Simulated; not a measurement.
# Cs, a composed functional: a self-consistent calculation at fixed positions

Program: an electronic-structure code (development build), plane waves with its own PAW datasets. The cell is a known structure type with other elements put in, then strained and with its atoms displaced. It was generated, and needn't be a real material.

## Input

Lengths are in Å, energies in eV and positions fractional. Keys for the starting density, mixing and convergence are left out.

```yaml
crystal:
  lattice:
    - [-2.852191, 2.794779, 2.803883]
    - [2.806709, -2.810065, 2.773687]
    - [2.864191, 2.822065, -2.81917]
  atoms:
    - { symbol: Cs, position: [0.977826, 0.951907, 0.965377] }
kpoints:
  mp_grid: { grid: [3, 3, 3], shift: [0, 0, 0] }
magnetization:
  spin_polarized: false
scf:
  occupations: { method: fermi_dirac, width: 0.0691 }
hamiltonian:
  pseudopotentials: { kind: paw }
  xc:
    exchange: pbe
    correlation: pbe
    exx: [{ coeff: 0.361, omega: 0.795 }, { coeff: 0.054 }]
basis:
  ecutwfc: 420
```

## Result

The hybrid ran on the mesh above. Its free energy and density were then corrected to a 5×5×5 mesh, by adding the change that a PBE run showed between the two meshes.

- Free energy: -5677.0150 eV per cell, -5677.0150 eV per atom (its zero depends on the PAW datasets)
- Valence electrons: 9
- k-points at the start of the run: 14
- Spin: not polarised

Electrons near each atom are the smooth valence density's integral over a sphere (radii in Å: Cs 1.40). The spheres may overlap, only waves up to 11 Å⁻¹ are summed, and the values aren't ionic charges.

| Atom | Electrons |
|---|---|
| Cs 1 | 6.67 |

Long-wave Fourier components of the smooth valence density, as its integral over the cell times exp(-iG·r), in electrons:

| h k l | d, Å | Re | Im |
|---|---|---|---|
| 1 0 -1 | 4.009 | 4.60 | -0.36 |
| 0 0 1 | 3.999 | 4.50 | 0.99 |
| 1 -1 0 | 3.982 | 4.52 | -0.74 |
| 0 1 -1 | 3.968 | 4.56 | 0.39 |
| 1 0 0 | 3.947 | 4.49 | 0.63 |
| 0 1 0 | 3.944 | 4.33 | 1.35 |
| 1 -1 -1 | 2.835 | 2.47 | -0.99 |
| 1 -1 1 | 2.808 | 2.60 | 0.14 |
| 1 1 -1 | 2.788 | 2.49 | 0.57 |
| 1 0 -2 | 2.323 | 1.38 | -0.42 |
| 2 -1 -1 | 2.312 | 1.37 | -0.34 |
| 0 1 -2 | 2.308 | 1.39 | -0.19 |
| 1 1 -2 | 2.304 | 1.39 | 0.01 |
| 0 1 1 | 2.293 | 1.19 | 0.68 |

This state isn't known to be the ground state.
